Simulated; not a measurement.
# Al2HgSe4, PBE: a self-consistent calculation at fixed positions

Program: an electronic-structure code (development build), plane waves with its own PAW datasets. The cell is a slab in vacuum. It was generated, and needn't be a real material.

## Input

Lengths are in Å, energies in eV and positions fractional. Keys for the starting density, mixing and convergence are left out.

```yaml
crystal:
  lattice:
    - [5.925192, 0.0, 0.0]
    - [3.058086, -5.869907, 0.0]
    - [0.0, 0.0, 20.30930295]
  atoms:
    - { symbol: Al, position: [0.875672, 0.299931, 0.50166734] }
    - { symbol: Hg, position: [0.160317, 0.697344, 0.5623153] }
    - { symbol: Se, position: [0.615409, 0.374738, 0.58147259] }
    - { symbol: Se, position: [0.624634, 0.222257, 0.41852741] }
    - { symbol: Se, position: [0.946931, 0.600539, 0.46367189] }
    - { symbol: Se, position: [0.260745, 0.057035, 0.52663991] }
    - { symbol: Al, position: [0.552811, 0.906538, 0.44393623] }
kpoints:
  mp_grid: { grid: [4, 3, 1], shift: [0.5, 0.0, 0.0] }
magnetization:
  spin_polarized: false
scf:
  occupations: { method: fermi_dirac }
  lower_state_search: "off"
hamiltonian:
  pseudopotentials: { kind: paw }
  xc: pbe
efield:
  axis: 3
  dipole_correction: true
basis:
  ecutwfc: 420
```

## Result

- Free energy: -36765.7428 eV per cell, -5252.2490 eV per atom (its zero depends on the PAW datasets)
- Energy extrapolated to zero smearing: -36765.7199 eV per cell
- Valence electrons: 90
- k-points at the start of the run: 6
- Spin: not polarised

Electrons near each atom are the smooth valence density's integral over a sphere (radii in Å: Al 1.40, Hg 1.40, Se 1.40). The spheres may overlap, only waves up to 11 Å⁻¹ are summed, and the values aren't ionic charges.

| Atom | Electrons |
|---|---|
| Al 1 | 2.83 |
| Hg 2 | 18.52 |
| Se 3 | 15.15 |
| Se 4 | 15.06 |
| Se 5 | 15.17 |
| Se 6 | 15.24 |
| Al 7 | 2.21 |

Long-wave Fourier components of the smooth valence density, as its integral over the cell times exp(-iG·r), in electrons:

| h k l | d, Å | Re | Im |
|---|---|---|---|
| 0 0 1 | 20.309 | -82.5 | 5.63 |
| 0 0 2 | 10.155 | 62.3 | -10.1 |
| 0 0 3 | 6.770 | -35.3 | 12.7 |
| 0 1 0 | 5.870 | -10.5 | -5.43 |
| 0 1 1 | 5.639 | 3.94 | -0.29 |
| 0 1 -1 | 5.639 | 14.1 | 7.63 |
| 1 1 0 | 5.324 | 12.7 | 15.2 |
| 1 0 0 | 5.255 | 0.44 | -2.52 |
| 1 1 1 | 5.150 | -6.24 | -3.18 |
| 1 1 -1 | 5.150 | -12.8 | -22.0 |
| 1 0 1 | 5.087 | 6.98 | 4.27 |
| 1 0 -1 | 5.087 | -11.2 | 3.52 |
| 0 1 2 | 5.082 | 3.73 | 6.74 |
| 0 1 -2 | 5.082 | -13.6 | -5.06 |

This state isn't known to be the ground state.
